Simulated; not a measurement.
# Mn2V4O7, r2SCAN +U: a self-consistent calculation at fixed positions

Program: an electronic-structure code (development build), plane waves with its own PAW datasets. The cell is a crystal's, with a point defect. It was generated, and needn't be a real material.

## Input

Lengths are in Å, energies in eV and positions fractional. Keys for the starting density, mixing and convergence are left out.

```yaml
crystal:
  lattice:
    - [0.133722, 4.192178, 4.403601]
    - [4.328218, -0.094373, 4.631696]
    - [4.212824, 4.304879, 0.021021]
  atoms:
    - { symbol: Mn, position: [0.004109, 0.002987, 0.995584], spin: 4.5 }
    - { symbol: Mn, position: [0.243996, 0.260991, 0.249133], spin: -4.5 }
    - { symbol: V, position: [0.645003, 0.628073, 0.607497], spin: 2.0 }
    - { symbol: V, position: [0.132288, 0.638676, 0.602957], spin: -2.0 }
    - { symbol: V, position: [0.630498, 0.616234, 0.130402], spin: 2.0 }
    - { symbol: V, position: [0.619282, 0.124872, 0.635475], spin: -2.0 }
    - { symbol: O, position: [0.389818, 0.39214, 0.379908], spin: 0.0 }
    - { symbol: O, position: [0.403657, 0.863255, 0.864456], spin: 0.0 }
    - { symbol: O, position: [0.866476, 0.415217, 0.853605], spin: 0.0 }
    - { symbol: O, position: [0.841041, 0.387917, 0.385442], spin: 0.0 }
    - { symbol: O, position: [0.873412, 0.863615, 0.865949], spin: 0.0 }
    - { symbol: O, position: [0.391446, 0.83606, 0.387214], spin: 0.0 }
    - { symbol: O, position: [0.8647, 0.864458, 0.409679], spin: 0.0 }
  symmetry: { detect: false, time_reversal: true }
kpoints:
  mp_grid: { grid: [4, 4, 4], shift: [0.0, 0.0, 0.0] }
magnetization:
  spin_polarized: true
scf:
  occupations: { method: fermi_dirac, width: 0.046 }
  lower_state_search: "off"
hamiltonian:
  pseudopotentials: { kind: paw }
  xc: r2scan
  hubbard:
    projectors: all-electron-ortho-atomic
    sites:
      - { species: Mn, l: d, u_eff: 5.98 }
      - { species: V, l: d, u_eff: 6.56 }
basis:
  ecutwfc: 500
```

## Result

- Free energy: -23451.6867 eV per cell, -1803.9759 eV per atom (its zero depends on the PAW datasets)
- Energy extrapolated to zero smearing: -23451.6867 eV per cell
- Valence electrons: 124
- k-points at the start of the run: 36
- Spin: collinear
- Total spin moment of the cell: about -2.0 μB

Electrons near each atom are the smooth valence density's integral over a sphere (radii in Å: Mn 1.40, V 1.40, O 0.95). The spheres may overlap, only waves up to 11 Å⁻¹ are summed, and the values aren't ionic charges. The spin moments are the program's own, from other spheres that don't overlap.

| Atom | Electrons | Spin moment, μB |
|---|---|---|
| Mn 1 | 14.38 | 3.98 |
| Mn 2 | 14.05 | -4.04 |
| V 3 | 12.39 | 1.53 |
| V 4 | 12.42 | -1.74 |
| V 5 | 12.38 | 1.60 |
| V 6 | 12.25 | -2.22 |
| O 7 | 5.82 | 0.01 |
| O 8 | 5.81 | -0.02 |
| O 9 | 5.79 | -0.03 |
| O 10 | 5.86 | -0.05 |
| O 11 | 5.79 | 0.01 |
| O 12 | 5.81 | -0.05 |
| O 13 | 5.82 | 0.05 |

Long-wave Fourier components of the smooth valence density, as its integral over the cell times exp(-iG·r), in electrons:

| h k l | d, Å | Re | Im |
|---|---|---|---|
| 0 1 0 | 5.161 | -2.15 | 9.93 |
| 1 1 1 | 5.023 | -0.89 | -9.24 |
| 0 0 1 | 4.986 | -10.2 | -0.28 |
| 1 0 0 | 4.821 | -0.04 | 9.18 |
| 1 1 0 | 4.498 | -0.50 | -5.20 |
| 1 0 1 | 4.292 | -0.99 | 4.63 |
| 0 1 1 | 4.199 | 1.49 | 6.40 |
| 0 1 -1 | 3.181 | 26.4 | -7.00 |
| 1 2 1 | 3.161 | 17.0 | -0.35 |
| 2 1 1 | 3.034 | 16.9 | 1.21 |
| 1 1 2 | 3.011 | 25.8 | 2.14 |
| 1 -1 0 | 2.992 | 16.5 | -1.41 |
| 1 0 -1 | 2.985 | 25.6 | -2.20 |
| 1 2 0 | 2.764 | 18.1 | 24.3 |

This state isn't known to be the ground state.
